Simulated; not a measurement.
# Co, r2SCAN: a self-consistent calculation at fixed positions

Program: an electronic-structure code (development build), plane waves with its own PAW datasets. The system is an isolated atom, molecule or cluster in a periodic box.

## Input

Lengths are in Å, energies in eV and positions fractional. Keys for the starting density, mixing and convergence are left out.

```yaml
crystal:
  lattice:
    - [8.555539, 0.0, 0.0]
    - [0.0, 10.472195, 0.0]
    - [0.0, 0.0, 10.399388]
  atoms:
    - { symbol: Co, position: [0.792775, 0.757225, 0.039863] }
kpoints:
  mp_grid: { grid: [1, 1, 1], shift: [0.0, 0.0, 0.0] }
magnetization:
  spin_polarized: false
scf:
  occupations: { method: fermi_dirac, width: 0.0125 }
  lower_state_search: "off"
hamiltonian:
  pseudopotentials: { kind: paw }
  xc: r2scan
basis:
  ecutwfc: 500
```

## Result

- Free energy: -5123.8049 eV per cell, -5123.8049 eV per atom (its zero depends on the PAW datasets)
- Energy extrapolated to zero smearing: -5123.7952 eV per cell
- Valence electrons: 17
- k-points at the start of the run: 1
- Spin: not polarised

Electrons near each atom are the smooth valence density's integral over a sphere (radii in Å: Co 1.39). The spheres may overlap, only waves up to 11 Å⁻¹ are summed, and the values aren't ionic charges.

| Atom | Electrons |
|---|---|
| Co 1 | 15.74 |

Long-wave Fourier components of the smooth valence density, as its integral over the cell times exp(-iG·r), in electrons:

| h k l | d, Å | Re | Im |
|---|---|---|---|
| 0 1 0 | 10.472 | 0.75 | 16.5 |
| 0 0 1 | 10.399 | 15.9 | -4.06 |
| 1 0 0 | 8.556 | 4.32 | 15.7 |
| 0 1 1 | 7.379 | 4.64 | 15.2 |
| 0 1 -1 | 7.379 | -3.24 | 15.6 |
| 1 1 0 | 6.625 | -15.0 | 4.89 |
| 1 -1 0 | 6.625 | 15.4 | -3.51 |
| 1 0 1 | 6.607 | 7.79 | 13.6 |
| 1 0 -1 | 6.607 | 0.29 | 15.7 |
| 1 1 1 | 5.588 | -12.9 | 8.19 |
| 1 1 -1 | 5.588 | -15.3 | 0.97 |
| 1 -1 1 | 5.588 | 13.6 | -6.99 |
| 1 -1 -1 | 5.588 | 15.3 | 0.41 |
| 0 2 0 | 5.236 | -15.2 | 1.38 |

A later search on this cell and these settings reached a state 3.8 meV per atom lower, so the state above isn't the ground state.
